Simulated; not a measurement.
# Pb4Se4, a composed functional: a self-consistent calculation at fixed positions

Program: an electronic-structure code (development build), plane waves with its own PAW datasets. The cell is a known structure type with other elements put in, then strained and with its atoms displaced. It was generated, and needn't be a real material.

## Input

Lengths are in Å, energies in eV and positions fractional. Keys for the starting density, mixing and convergence are left out.

```yaml
crystal:
  lattice:
    - [-3.924387, 4.072547, 3.510231]
    - [4.114958, -4.028685, 3.678318]
    - [4.045242, 4.149541, -3.459978]
  atoms:
    - { symbol: Pb, position: [0.228049, 0.22814, 0.999972] }
    - { symbol: Pb, position: [0.751544, 0.761221, 0.984768] }
    - { symbol: Pb, position: [0.751786, 0.241189, 0.468262] }
    - { symbol: Pb, position: [0.31922, 0.793825, 0.530084] }
    - { symbol: Se, position: [0.733113, 0.209064, 0.881071] }
    - { symbol: Se, position: [0.191973, 0.346725, 0.503502] }
    - { symbol: Se, position: [0.378471, 0.831179, 0.137349] }
    - { symbol: Se, position: [0.848767, 0.630752, 0.458902] }
kpoints:
  mp_grid: { grid: [2, 2, 2], shift: [0, 0, 0] }
magnetization:
  spin_polarized: false
scf:
  occupations: { method: fermi_dirac }
hamiltonian:
  pseudopotentials: { kind: paw }
  xc:
    exchange: pbe
    correlation: pbe
    exx: { coeff: 0.226, omega: 0.318 }
basis:
  ecutwfc: 420
```

## Result

The hybrid ran on the mesh above. Its free energy and density were then corrected to a 4×3×3 mesh, by adding the change that a PBE run showed between the two meshes.

- Free energy: -69520.5476 eV per cell, -8690.0685 eV per atom (its zero depends on the PAW datasets)
- Valence electrons: 120
- k-points at the start of the run: 8
- Spin: not polarised

Electrons near each atom are the smooth valence density's integral over a sphere (radii in Å: Pb 1.40, Se 1.40). The spheres may overlap, only waves up to 11 Å⁻¹ are summed, and the values aren't ionic charges.

| Atom | Electrons |
|---|---|
| Pb 1 | 11.77 |
| Pb 2 | 11.78 |
| Pb 3 | 12.17 |
| Pb 4 | 12.05 |
| Se 5 | 14.92 |
| Se 6 | 14.98 |
| Se 7 | 14.97 |
| Se 8 | 15.07 |

Long-wave Fourier components of the smooth valence density, as its integral over the cell times exp(-iG·r), in electrons:

| h k l | d, Å | Re | Im |
|---|---|---|---|
| 0 0 1 | 5.873 | -8.07 | -3.51 |
| 1 -1 0 | 5.705 | -16.8 | 7.38 |
| 0 1 0 | 5.535 | -1.23 | -2.91 |
| 1 0 0 | 5.437 | -1.38 | 3.75 |
| 0 1 -1 | 5.378 | 6.88 | -0.04 |
| 1 0 -1 | 5.251 | -3.82 | 1.24 |
| 1 -1 1 | 4.109 | 8.76 | 5.11 |
| 1 -1 -1 | 4.074 | 12.9 | 2.66 |
| 1 1 -1 | 3.590 | 12.9 | -9.21 |
| 0 1 1 | 3.358 | 33.2 | -0.10 |
| 1 0 1 | 3.345 | -21.6 | 7.52 |
| 1 -2 0 | 3.280 | -28.1 | 6.62 |
| 1 -2 1 | 3.256 | 34.9 | -5.06 |
| 0 1 -2 | 3.253 | -30.6 | 1.94 |

This state isn't known to be the ground state.
